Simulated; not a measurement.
# Dy3TmB2, LDA: a self-consistent calculation at fixed positions

Program: an electronic-structure code (development build), plane waves with its own PAW datasets. The cell is a known structure type with other elements put in, then strained and with its atoms displaced. It was generated, and needn't be a real material.

## Input

Lengths are in Å, energies in eV and positions fractional. Keys for the starting density, mixing and convergence are left out.

```yaml
crystal:
  lattice:
    - [3.125565, 5.790289, 0.048668]
    - [-2.992401, 5.713407, -0.073971]
    - [0.067641, -0.008057, 3.385685]
  atoms:
    - { symbol: Dy, position: [0.501816, 0.512839, 0.491594] }
    - { symbol: Dy, position: [0.48363, 0.026378, 0.519059] }
    - { symbol: Dy, position: [0.99856, 0.495526, 0.571051] }
    - { symbol: Tm, position: [0.999385, 0.012001, 0.992753] }
    - { symbol: B, position: [0.333157, 0.33189, 0.001515] }
    - { symbol: B, position: [0.69534, 0.636984, 0.012229] }
kpoints:
  mp_grid: { grid: [4, 4, 5], shift: [0.0, 0.5, 0.5] }
magnetization:
  spin_polarized: false
scf:
  occupations: { method: fermi_dirac, width: 0.0107 }
  lower_state_search: "off"
hamiltonian:
  pseudopotentials: { kind: paw }
  xc: lda
basis:
  ecutwfc: 420
```

## Result

- Free energy: -44141.6336 eV per cell, -7356.9389 eV per atom (its zero depends on the PAW datasets)
- Energy extrapolated to zero smearing: -44141.6060 eV per cell
- Valence electrons: 89
- k-points at the start of the run: 40
- Spin: not polarised

Electrons near each atom are the smooth valence density's integral over a sphere (radii in Å: Dy 1.40, Tm 1.40, B 1.15). The spheres may overlap, only waves up to 11 Å⁻¹ are summed, and the values aren't ionic charges.

| Atom | Electrons |
|---|---|
| Dy 1 | 18.14 |
| Dy 2 | 18.25 |
| Dy 3 | 18.31 |
| Tm 4 | 20.90 |
| B 5 | 2.77 |
| B 6 | 2.75 |

Long-wave Fourier components of the smooth valence density, as its integral over the cell times exp(-iG·r), in electrons:

| h k l | d, Å | Re | Im |
|---|---|---|---|
| 1 1 0 | 5.750 | 0.35 | -2.63 |
| 1 0 0 | 5.453 | 1.04 | -1.14 |
| 0 1 0 | 5.344 | -0.03 | -3.72 |
| 0 0 1 | 3.384 | -19.5 | 7.49 |
| 2 1 0 | 3.284 | 6.52 | -0.08 |
| 1 2 0 | 3.213 | 6.72 | 4.14 |
| 1 -1 0 | 3.057 | 6.45 | -1.61 |
| 1 1 -1 | 2.923 | 25.2 | 6.44 |
| 1 0 1 | 2.919 | 28.1 | 6.48 |
| 1 1 1 | 2.909 | 25.2 | -7.07 |
| 0 1 -1 | 2.909 | 24.7 | 2.51 |
| 2 2 0 | 2.875 | 50.4 | -5.12 |
| 1 0 -1 | 2.833 | 27.2 | -3.97 |
| 0 1 1 | 2.812 | 25.4 | -2.41 |

This state isn't known to be the ground state.
